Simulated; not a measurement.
# Ce2BiC2, HSE06: a self-consistent calculation at fixed positions

Program: an electronic-structure code (development build), plane waves with its own PAW datasets. The cell is a known structure type with other elements put in, then strained and with its atoms displaced. It was generated, and needn't be a real material.

## Input

Lengths are in Å, energies in eV and positions fractional. Keys for the starting density, mixing and convergence are left out.

```yaml
crystal:
  lattice:
    - [-0.004117, 3.908333, -0.000481]
    - [3.980195, -0.004117, 0.006589]
    - [1.976821, 1.952926, -6.75015]
  atoms:
    - { symbol: Ce, position: [0.358401, 0.362535, 0.313703] }
    - { symbol: Ce, position: [0.645363, 0.634853, 0.697342] }
    - { symbol: Bi, position: [0.014899, 0.990444, 0.995831] }
    - { symbol: C, position: [0.241221, 0.76815, 0.496712] }
    - { symbol: C, position: [0.75361, 0.26291, 0.499816] }
kpoints:
  mp_grid: { grid: [3, 3, 2], shift: [0, 0, 0] }
magnetization:
  spin_polarized: false
scf:
  occupations: { method: methfessel_paxton, width: 0.0119 }
hamiltonian:
  pseudopotentials: { kind: paw }
  xc: hse06
basis:
  ecutwfc: 420
```

## Result

The hybrid ran on the mesh above. Its free energy and density were then corrected to a 5×5×3 mesh, by adding the change that a PBE run showed between the two meshes.

- Free energy: -26058.6098 eV per cell, -5211.7220 eV per atom (its zero depends on the PAW datasets)
- Valence electrons: 47
- k-points at the start of the run: 10
- Spin: not polarised

Electrons near each atom are the smooth valence density's integral over a sphere (radii in Å: Ce 1.40, Bi 1.40, C 1.06). The spheres may overlap, only waves up to 11 Å⁻¹ are summed, and the values aren't ionic charges.

| Atom | Electrons |
|---|---|
| Ce 1 | 9.51 |
| Ce 2 | 9.44 |
| Bi 3 | 12.91 |
| C 4 | 3.66 |
| C 5 | 3.68 |

Long-wave Fourier components of the smooth valence density, as its integral over the cell times exp(-iG·r), in electrons:

| h k l | d, Å | Re | Im |
|---|---|---|---|
| 0 0 1 | 6.753 | -1.39 | 0.50 |
| 0 1 0 | 3.821 | 1.72 | 0.51 |
| 0 1 1 | 3.814 | 3.98 | 1.03 |
| 1 0 1 | 3.755 | 3.24 | -0.36 |
| 1 0 0 | 3.754 | 2.33 | -0.84 |
| 0 0 2 | 3.377 | 6.27 | 1.15 |
| 0 1 -1 | 2.987 | 16.1 | 0.66 |
| 0 1 2 | 2.977 | 16.4 | 0.35 |
| 1 0 2 | 2.952 | 16.5 | -1.01 |
| 1 0 -1 | 2.951 | 15.8 | -0.74 |
| 1 -1 0 | 2.792 | 10.6 | -1.79 |
| 1 1 1 | 2.786 | 10.5 | -0.03 |
| 1 -1 1 | 2.582 | 8.31 | -0.22 |
| 1 -1 -1 | 2.578 | 7.67 | -0.79 |

This state isn't known to be the ground state.
